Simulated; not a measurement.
# Ca10H10Cl10, PBE: a self-consistent calculation at fixed positions

Program: an electronic-structure code (development build), plane waves with its own PAW datasets. The cell is a slab in vacuum. It was generated, and needn't be a real material.

## Input

Lengths are in Å, energies in eV and positions fractional. Keys for the starting density, mixing and convergence are left out.

```yaml
crystal:
  lattice:
    - [6.850361, 0.0, 0.0]
    - [-0.234153, -5.228957, 0.0]
    - [0.0, 0.0, 20.850391]
  atoms:
    - { symbol: Ca, position: [0.158519, 0.89038, 0.089408] }
    - { symbol: Ca, position: [0.171005, 0.389526, 0.21834] }
    - { symbol: Ca, position: [0.17356, 0.885918, 0.338354] }
    - { symbol: Ca, position: [0.213185, 0.384288, 0.464263] }
    - { symbol: Ca, position: [0.223385, 0.871269, 0.591721] }
    - { symbol: Ca, position: [0.871298, 0.366568, 0.087557] }
    - { symbol: Ca, position: [0.871221, 0.894075, 0.218377] }
    - { symbol: Ca, position: [0.905767, 0.371369, 0.344785] }
    - { symbol: Ca, position: [0.927063, 0.892965, 0.471349] }
    - { symbol: Ca, position: [0.929549, 0.408829, 0.585053] }
    - { symbol: H, position: [0.996958, 0.123712, 0.029941] }
    - { symbol: H, position: [0.021945, 0.633254, 0.156742] }
    - { symbol: H, position: [0.054585, 0.15296, 0.277733] }
    - { symbol: H, position: [0.050012, 0.643673, 0.401498] }
    - { symbol: H, position: [0.059336, 0.145799, 0.526298] }
    - { symbol: H, position: [0.008499, 0.639567, 0.030466] }
    - { symbol: H, position: [0.017146, 0.137079, 0.157742] }
    - { symbol: H, position: [0.035353, 0.644945, 0.279625] }
    - { symbol: H, position: [0.04876, 0.112543, 0.399812] }
    - { symbol: H, position: [0.072015, 0.6416, 0.527221] }
    - { symbol: Cl, position: [0.724664, 0.866672, 0.094659] }
    - { symbol: Cl, position: [0.726175, 0.400825, 0.218079] }
    - { symbol: Cl, position: [0.733471, 0.879032, 0.342118] }
    - { symbol: Cl, position: [0.759431, 0.412298, 0.464704] }
    - { symbol: Cl, position: [0.768984, 0.884756, 0.587453] }
    - { symbol: Cl, position: [0.307596, 0.377889, 0.091837] }
    - { symbol: Cl, position: [0.329521, 0.867058, 0.219727] }
    - { symbol: Cl, position: [0.355169, 0.396578, 0.340521] }
    - { symbol: Cl, position: [0.366726, 0.872747, 0.467477] }
    - { symbol: Cl, position: [0.395287, 0.40577, 0.588517] }
kpoints:
  mp_grid: { grid: [3, 4, 1], shift: [0.5, 0.0, 0.0] }
magnetization:
  spin_polarized: false
scf:
  occupations: { method: cold, width: 0.1793 }
  lower_state_search: "off"
hamiltonian:
  pseudopotentials: { kind: paw }
  xc: pbe
basis:
  ecutwfc: 420
```

## Result

- Free energy: -29156.5761 eV per cell, -971.8859 eV per atom (its zero depends on the PAW datasets)
- Energy extrapolated to zero smearing: -29156.5666 eV per cell
- Valence electrons: 180
- k-points at the start of the run: 7
- Spin: not polarised

Electrons near each atom are the smooth valence density's integral over a sphere (radii in Å: Ca 1.40, H 0.66, Cl 1.28). The spheres may overlap, only waves up to 11 Å⁻¹ are summed, and the values aren't ionic charges.

| Atom | Electrons |
|---|---|
| Ca 1 | 8.59 |
| Ca 2 | 8.71 |
| Ca 3 | 8.75 |
| Ca 4 | 8.61 |
| Ca 5 | 8.47 |
| Ca 6 | 8.60 |
| Ca 7 | 8.63 |
| Ca 8 | 8.66 |
| Ca 9 | 8.72 |
| Ca 10 | 8.56 |
| H 11 | 0.64 |
| H 12 | 0.73 |
| H 13 | 0.76 |
| H 14 | 0.75 |
| H 15 | 0.76 |
| H 16 | 0.64 |
| H 17 | 0.74 |
| H 18 | 0.75 |
| H 19 | 0.76 |
| H 20 | 0.77 |
| Cl 21 | 6.25 |
| Cl 22 | 6.27 |
| Cl 23 | 6.26 |
| Cl 24 | 6.28 |
| Cl 25 | 6.25 |
| Cl 26 | 6.25 |
| Cl 27 | 6.28 |
| Cl 28 | 6.26 |
| Cl 29 | 6.27 |
| Cl 30 | 6.22 |

Long-wave Fourier components of the smooth valence density, as the integral over the cell of the density times exp(-iG·r), in electrons:

| h k l | d, Å | Re | Im |
|---|---|---|---|
| 0 0 1 | 20.850 | -45.2 | -73.2 |
| 0 0 2 | 10.425 | 16.1 | -28.3 |
| 0 0 3 | 6.950 | -13.2 | 2.34 |
| 1 0 0 | 6.843 | 41.1 | -10.6 |
| 1 0 1 | 6.502 | -9.41 | -12.7 |
| 1 0 -1 | 6.502 | -4.01 | 24.5 |
| 1 0 2 | 5.721 | 4.61 | -7.43 |
| 1 0 -2 | 5.721 | 4.93 | 3.44 |
| 0 1 0 | 5.229 | -2.23 | 3.13 |
| 0 0 4 | 5.213 | -12.6 | -24.4 |
| 0 1 1 | 5.072 | 1.62 | -2.97 |
| 0 1 -1 | 5.072 | 2.99 | -2.49 |
| 1 0 3 | 4.876 | -1.56 | -2.11 |
| 1 0 -3 | 4.876 | -3.42 | 2.30 |

This state isn't known to be the ground state.
